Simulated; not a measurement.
# ZnPd2, a composed functional: a self-consistent calculation at fixed positions

Program: an electronic-structure code (development build), plane waves with its own PAW datasets. The cell is a known structure type with other elements put in, at an estimated volume. It was generated, and needn't be a real material.

## Input

Lengths are in Å, energies in eV and positions fractional. Keys for the starting density, mixing and convergence are left out.

```yaml
crystal:
  lattice:
    - [3.201348, 0.0, 0.0]
    - [-1.600674, 2.77245, 0.0]
    - [-1.600674, 0.92415, 5.398354]
  atoms:
    - { symbol: Zn, position: [0.0, 0.0, 0.0] }
    - { symbol: Pd, position: [0.25, 0.75, 0.75] }
    - { symbol: Pd, position: [0.75, 0.25, 0.25] }
kpoints:
  mp_grid: { grid: [7, 7, 4], shift: [0.0, 0.0, 0.5] }
magnetization:
  spin_polarized: false
scf:
  occupations: { method: methfessel_paxton, width: 0.0887 }
  lower_state_search: "off"
hamiltonian:
  pseudopotentials: { kind: paw }
  xc: { exchange: r2scan, correlation: pbesol }
basis:
  ecutwfc: 500
```

## Result

- Free energy: -17317.9914 eV per cell, -5772.6638 eV per atom (its zero depends on the PAW datasets)
- Energy extrapolated to zero smearing: -17317.9913 eV per cell
- Valence electrons: 48
- k-points at the start of the run: 56
- Spin: not polarised

Electrons near each atom are the smooth valence density's integral over a sphere (radii in Å: Zn 1.40, Pd 1.40). The spheres may overlap, only waves up to 11 Å⁻¹ are summed, and the values aren't ionic charges.

| Atom | Electrons |
|---|---|
| Zn 1 | 12.46 |
| Pd 2 | 17.41 |
| Pd 3 | 17.41 |

Long-wave Fourier components of the smooth valence density, as its integral over the cell times exp(-iG·r), in electrons:

| h k l | d, Å | Re | Im |
|---|---|---|---|
| 0 0 1 | 5.398 | 10.6 | 0.00 |
| 0 1 0 | 2.733 | 7.99 | 0.00 |
| 1 0 0 | 2.733 | 7.99 | 0.00 |
| 1 -1 -1 | 2.733 | 7.99 | 0.00 |
| 0 0 2 | 2.699 | -13.4 | 0.00 |
| 0 1 1 | 2.623 | -13.0 | 0.00 |
| 1 0 -1 | 2.623 | -13.0 | 0.00 |
| 1 -1 0 | 2.623 | -13.0 | 0.00 |
| 0 1 -1 | 2.288 | 25.0 | 0.00 |
| 1 -1 -2 | 2.288 | 25.0 | 0.00 |
| 1 0 1 | 2.288 | 25.0 | 0.00 |
| 0 1 2 | 2.106 | 6.55 | 0.00 |
| 1 0 -2 | 2.106 | 6.55 | 0.00 |
| 1 -1 1 | 2.106 | 6.55 | 0.00 |

This state isn't known to be the ground state.
